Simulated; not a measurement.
# Ca6Bi2, r2SCAN: a self-consistent calculation at fixed positions

Program: an electronic-structure code (development build), plane waves with its own PAW datasets. The cell is a known structure type with other elements put in, at an estimated volume. It was generated, and needn't be a real material.

## Input

Lengths are in Å, energies in eV and positions fractional. Keys for the starting density, mixing and convergence are left out.

```yaml
crystal:
  lattice:
    - [3.49044, 6.032312, 0.0]
    - [3.49044, -6.032312, 0.0]
    - [2.329249, 0.0, -6.170697]
  atoms:
    - { symbol: Ca, position: [0.224, 0.224, 0.798] }
    - { symbol: Ca, position: [0.776, 0.776, 0.202] }
    - { symbol: Ca, position: [0.962, 0.6, 0.736] }
    - { symbol: Ca, position: [0.4, 0.038, 0.264] }
    - { symbol: Ca, position: [0.038, 0.4, 0.264] }
    - { symbol: Ca, position: [0.6, 0.962, 0.736] }
    - { symbol: Bi, position: [0.175, 0.825, 0.0] }
    - { symbol: Bi, position: [0.825, 0.175, 0.0] }
kpoints:
  mp_grid: { grid: [3, 3, 3], shift: [0.0, 0.0, 0.0] }
magnetization:
  spin_polarized: false
scf:
  occupations: { method: fermi_dirac }
  lower_state_search: "off"
hamiltonian:
  pseudopotentials: { kind: paw }
  xc: r2scan
basis:
  ecutwfc: 500
```

## Result

- Free energy: -35749.7570 eV per cell, -4468.7196 eV per atom (its zero depends on the PAW datasets)
- Energy extrapolated to zero smearing: -35749.6492 eV per cell
- Valence electrons: 90
- k-points at the start of the run: 10
- Spin: not polarised

Electrons near each atom are the smooth valence density's integral over a sphere (radii in Å: Ca 1.40, Bi 1.40). The spheres may overlap, only waves up to 11 Å⁻¹ are summed, and the values aren't ionic charges.

| Atom | Electrons |
|---|---|
| Ca 1 | 8.60 |
| Ca 2 | 8.60 |
| Ca 3 | 8.59 |
| Ca 4 | 8.59 |
| Ca 5 | 8.59 |
| Ca 6 | 8.59 |
| Bi 7 | 13.53 |
| Bi 8 | 13.53 |

Long-wave Fourier components of the smooth valence density, as its integral over the cell times exp(-iG·r), in electrons:

| h k l | d, Å | Re | Im |
|---|---|---|---|
| 0 0 1 | 6.171 | 27.5 | 0.00 |
| 1 -1 0 | 6.032 | -19.8 | 0.00 |
| 0 1 0 | 5.744 | 16.6 | 0.00 |
| 1 0 0 | 5.744 | 16.6 | 0.00 |
| 0 1 1 | 5.060 | 13.2 | 0.00 |
| 1 0 1 | 5.060 | 13.2 | 0.00 |
| 1 -1 1 | 4.314 | -6.99 | 0.00 |
| 1 -1 -1 | 4.314 | -6.99 | 0.00 |
| 0 1 -1 | 3.674 | 7.84 | 0.00 |
| 1 0 -1 | 3.674 | 7.84 | 0.00 |
| 1 1 1 | 3.430 | 11.3 | 0.00 |
| 1 -2 0 | 3.424 | -20.6 | 0.00 |
| 2 -1 0 | 3.424 | -20.6 | 0.00 |
| 1 1 0 | 3.265 | -15.8 | 0.00 |

This state isn't known to be the ground state.
